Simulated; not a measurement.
# Ni2Si2Np, r2SCAN: a self-consistent calculation at fixed positions

Program: an electronic-structure code (development build), plane waves with its own PAW datasets. The cell matches entry 1538026 of the Crystallography Open Database, at 1.026 times its volume per atom.

## Input

Lengths are in Å, energies in eV and positions fractional. Keys for the starting density, mixing and convergence are left out.

```yaml
crystal:
  lattice:
    - [0.0, 3.969234, 0.0]
    - [3.969234, 0.0, 0.0]
    - [1.984617, 1.984617, -4.774176]
  atoms:
    - { symbol: Ni, position: [0.75, 0.25, 0.5] }
    - { symbol: Ni, position: [0.25, 0.75, 0.5] }
    - { symbol: Si, position: [0.375, 0.375, 0.25] }
    - { symbol: Si, position: [0.625, 0.625, 0.75] }
    - { symbol: Np, position: [0.0, 0.0, 0.0] }
kpoints:
  mp_grid: { grid: [5, 5, 4], shift: [0.0, 0.0, 0.0] }
magnetization:
  spin_polarized: false
scf:
  occupations: { method: cold, width: 0.0514 }
  lower_state_search: "off"
hamiltonian:
  pseudopotentials: { kind: paw }
  xc: r2scan
basis:
  ecutwfc: 500
```

## Result

- Free energy: -27542.5708 eV per cell, -5508.5142 eV per atom (its zero depends on the PAW datasets)
- Energy extrapolated to zero smearing: -27542.5713 eV per cell
- Valence electrons: 59
- k-points at the start of the run: 33
- Spin: not polarised

Electrons near each atom are the smooth valence density's integral over a sphere (radii in Å: Ni 1.38, Si 1.40, Np 1.40). The spheres may overlap, only waves up to 11 Å⁻¹ are summed, and the values aren't ionic charges.

| Atom | Electrons |
|---|---|
| Ni 1 | 18.05 |
| Ni 2 | 18.05 |
| Si 3 | 3.81 |
| Si 4 | 3.81 |
| Np 5 | 12.02 |

Long-wave Fourier components of the smooth valence density, as the integral over the cell of the density times exp(-iG·r), in electrons:

| h k l | d, Å | Re | Im |
|---|---|---|---|
| 0 0 1 | 4.774 | -21.5 | 0.00 |
| 0 1 0 | 3.665 | 5.83 | 0.00 |
| 0 1 1 | 3.665 | 5.83 | 0.00 |
| 1 0 0 | 3.665 | 5.83 | 0.00 |
| 1 0 1 | 3.665 | 5.83 | 0.00 |
| 1 1 1 | 2.807 | -18.9 | 0.00 |
| 1 -1 0 | 2.807 | -18.9 | 0.00 |
| 0 1 2 | 2.483 | 5.38 | 0.00 |
| 0 1 -1 | 2.483 | 5.38 | 0.00 |
| 1 0 2 | 2.483 | 5.38 | 0.00 |
| 1 0 -1 | 2.483 | 5.38 | 0.00 |
| 1 1 0 | 2.420 | 28.6 | 0.00 |
| 1 1 2 | 2.420 | 28.6 | 0.00 |
| 1 -1 1 | 2.420 | 28.6 | 0.00 |

This state isn't known to be the ground state. Spin polarisation was switched off, and a magnetic state may lie much lower.
